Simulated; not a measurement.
# Pb4Fe3O7Cl, PBE: a self-consistent calculation at fixed positions

Program: an electronic-structure code (development build), plane waves with its own PAW datasets. The cell is a crystal's, with a point defect. It was generated, and needn't be a real material.

## Input

Lengths are in Å, energies in eV and positions fractional. Keys for the starting density, mixing and convergence are left out.

```yaml
crystal:
  lattice:
    - [4.001691, -0.007539, -0.00773]
    - [-0.007539, 3.919008, 0.006609]
    - [-0.03019, 0.025812, 15.284665]
  atoms:
    - { symbol: Pb, position: [0.000337, 0.004008, 0.000358] }
    - { symbol: Pb, position: [0.008525, 0.9914, 0.235116] }
    - { symbol: Pb, position: [0.998081, 0.006041, 0.503061] }
    - { symbol: Pb, position: [0.993783, 0.0019, 0.742146] }
    - { symbol: Fe, position: [0.507014, 0.499615, 0.365566], spin: 4.0 }
    - { symbol: Fe, position: [0.505207, 0.504145, 0.617773], spin: -4.0 }
    - { symbol: Fe, position: [0.495079, 0.495159, 0.873793], spin: 4.0 }
    - { symbol: O, position: [0.998472, 0.508036, 0.337212] }
    - { symbol: O, position: [0.498845, 0.50234, 0.476767] }
    - { symbol: O, position: [0.504365, 0.004232, 0.602871] }
    - { symbol: O, position: [0.012417, 0.499971, 0.605593] }
    - { symbol: O, position: [0.499862, 0.499653, 0.746819] }
    - { symbol: O, position: [0.491335, 0.99724, 0.915194] }
    - { symbol: O, position: [0.995376, 0.500422, 0.912753] }
    - { symbol: Cl, position: [0.494949, 0.498203, 0.120728] }
kpoints:
  mp_grid: { grid: [5, 5, 2], shift: [0.5, 0.5, 0.0] }
magnetization:
  spin_polarized: true
scf:
  occupations: { method: fermi_dirac }
hamiltonian:
  pseudopotentials: { kind: paw }
  xc: pbe
basis:
  ecutwfc: 420
```

## Result

- Free energy: -66116.1712 eV per cell, -4407.7447 eV per atom (its zero depends on the PAW datasets)
- Energy extrapolated to zero smearing: -66116.0555 eV per cell
- Valence electrons: 153
- k-points at the start of the run: 26
- Spin: collinear
- Total spin moment of the cell: about 4.0 μB

Electrons near each atom are the smooth valence density's integral over a sphere (radii in Å: Pb 1.40, Fe 1.40, O 0.95, Cl 1.28). The spheres may overlap, only waves up to 11 Å⁻¹ are summed, and the values aren't ionic charges. The spin moments are the program's own, from other spheres that don't overlap.

| Atom | Electrons | Spin moment, μB |
|---|---|---|
| Pb 1 | 11.92 | 0.01 |
| Pb 2 | 11.81 | -0.02 |
| Pb 3 | 11.83 | -0.01 |
| Pb 4 | 11.72 | -0.01 |
| Fe 5 | 16.02 | 2.67 |
| Fe 6 | 16.03 | -3.17 |
| Fe 7 | 15.62 | 3.41 |
| O 8 | 5.57 | 0.10 |
| O 9 | 5.69 | 0.20 |
| O 10 | 5.65 | -0.13 |
| O 11 | 5.63 | -0.11 |
| O 12 | 5.62 | 0.07 |
| O 13 | 5.63 | 0.19 |
| O 14 | 5.63 | 0.18 |
| Cl 15 | 6.17 | 0.01 |

Long-wave Fourier components of the smooth valence density, as its integral over the cell times exp(-iG·r), in electrons:

| h k l | d, Å | Re | Im |
|---|---|---|---|
| 0 0 1 | 15.284 | -13.8 | 19.0 |
| 0 0 2 | 7.642 | 5.64 | 10.1 |
| 0 0 3 | 5.095 | 9.24 | 21.5 |
| 1 0 0 | 4.002 | -10.8 | 0.01 |
| 0 1 0 | 3.919 | -21.0 | -0.05 |
| 1 0 -1 | 3.875 | 8.75 | 12.1 |
| 1 0 1 | 3.868 | 8.22 | -14.4 |
| 0 0 4 | 3.821 | -14.4 | 0.69 |
| 0 1 1 | 3.799 | 14.5 | -5.28 |
| 0 1 -1 | 3.793 | 12.8 | 4.54 |
| 1 0 -2 | 3.551 | -1.57 | 7.60 |
| 1 0 2 | 3.539 | -1.80 | -7.58 |
| 0 1 2 | 3.492 | 3.57 | -17.1 |
| 0 1 -2 | 3.482 | 3.02 | 15.4 |

This state isn't known to be the ground state.
